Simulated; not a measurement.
# Ge4Ba4Ga4H4, r2SCAN: a self-consistent calculation at fixed positions

Program: an electronic-structure code (development build), plane waves with its own PAW datasets. The cell is a slab in vacuum. It was generated, and needn't be a real material.

## Input

Lengths are in Å, energies in eV and positions fractional. Keys for the starting density, mixing and convergence are left out.

```yaml
crystal:
  lattice:
    - [4.427307, 0.0, 0.0]
    - [0.027284, -5.192525, 0.0]
    - [0.0, 0.0, 30.96868053]
  atoms:
    - { symbol: Ge, position: [0.403843, 0.451504, 0.27447085] }
    - { symbol: Ge, position: [0.911827, 0.439529, 0.40124035] }
    - { symbol: Ge, position: [0.398309, 0.463489, 0.5233133] }
    - { symbol: Ge, position: [0.886463, 0.458227, 0.64713348] }
    - { symbol: Ba, position: [0.389657, 0.002609, 0.35918682] }
    - { symbol: Ba, position: [0.905767, 0.03111, 0.48299442] }
    - { symbol: Ba, position: [0.393837, 0.999849, 0.60571639] }
    - { symbol: Ba, position: [0.905331, 0.018741, 0.72552915] }
    - { symbol: Ga, position: [0.916165, 0.543661, 0.31559451] }
    - { symbol: Ga, position: [0.428439, 0.56629, 0.44067656] }
    - { symbol: Ga, position: [0.916056, 0.545433, 0.56413487] }
    - { symbol: Ga, position: [0.391327, 0.564732, 0.69066836] }
    - { symbol: H, position: [0.912949, 0.885634, 0.3178185] }
    - { symbol: H, position: [0.428479, 0.863447, 0.43917476] }
    - { symbol: H, position: [0.905511, 0.878077, 0.56392482] }
    - { symbol: H, position: [0.374245, 0.870732, 0.68874332] }
kpoints:
  mp_grid: { grid: [4, 4, 1], shift: [0.5, 0.0, 0.0] }
magnetization:
  spin_polarized: false
scf:
  occupations: { method: gaussian, width: 0.0204 }
  lower_state_search: "off"
hamiltonian:
  pseudopotentials: { kind: paw }
  xc: r2scan
efield:
  axis: 3
  dipole_correction: true
basis:
  ecutwfc: 500
```

## Result

- Free energy: -56300.0915 eV per cell, -3518.7557 eV per atom (its zero depends on the PAW datasets)
- Energy extrapolated to zero smearing: -56300.0913 eV per cell
- Valence electrons: 152
- k-points at the start of the run: 8
- Spin: not polarised

Electrons near each atom are the smooth valence density's integral over a sphere (radii in Å: Ge 1.40, Ba 1.40, Ga 1.40, H 0.66). The spheres may overlap, only waves up to 11 Å⁻¹ are summed, and the values aren't ionic charges.

| Atom | Electrons |
|---|---|
| Ge 1 | 12.61 |
| Ge 2 | 12.91 |
| Ge 3 | 12.97 |
| Ge 4 | 12.92 |
| Ba 5 | 7.35 |
| Ba 6 | 7.36 |
| Ba 7 | 7.35 |
| Ba 8 | 7.35 |
| Ga 9 | 12.04 |
| Ga 10 | 12.23 |
| Ga 11 | 12.11 |
| Ga 12 | 12.11 |
| H 13 | 0.65 |
| H 14 | 0.73 |
| H 15 | 0.69 |
| H 16 | 0.72 |

Long-wave Fourier components of the smooth valence density, as the integral over the cell of the density times exp(-iG·r), in electrons:

| h k l | d, Å | Re | Im |
|---|---|---|---|
| 0 0 1 | 30.969 | -97.6 | -0.98 |
| 0 0 2 | 15.484 | 1.62 | -0.73 |
| 0 0 3 | 10.323 | 31.6 | 1.87 |
| 0 0 4 | 7.742 | -0.21 | 1.50 |
| 0 0 5 | 6.194 | -20.7 | -4.70 |
| 0 1 0 | 5.192 | -60.4 | 1.49 |
| 0 0 6 | 5.161 | 0.47 | -0.98 |
| 0 1 1 | 5.121 | 35.1 | 9.69 |
| 0 1 -1 | 5.121 | 42.8 | -12.4 |
| 0 1 2 | 4.923 | 1.33 | -0.18 |
| 0 1 -2 | 4.923 | -1.76 | 0.19 |
| 0 1 3 | 4.639 | -11.3 | -10.8 |
| 0 1 -3 | 4.639 | -16.1 | 14.5 |
| 1 0 0 | 4.427 | 1.07 | -1.28 |

This state isn't known to be the ground state.
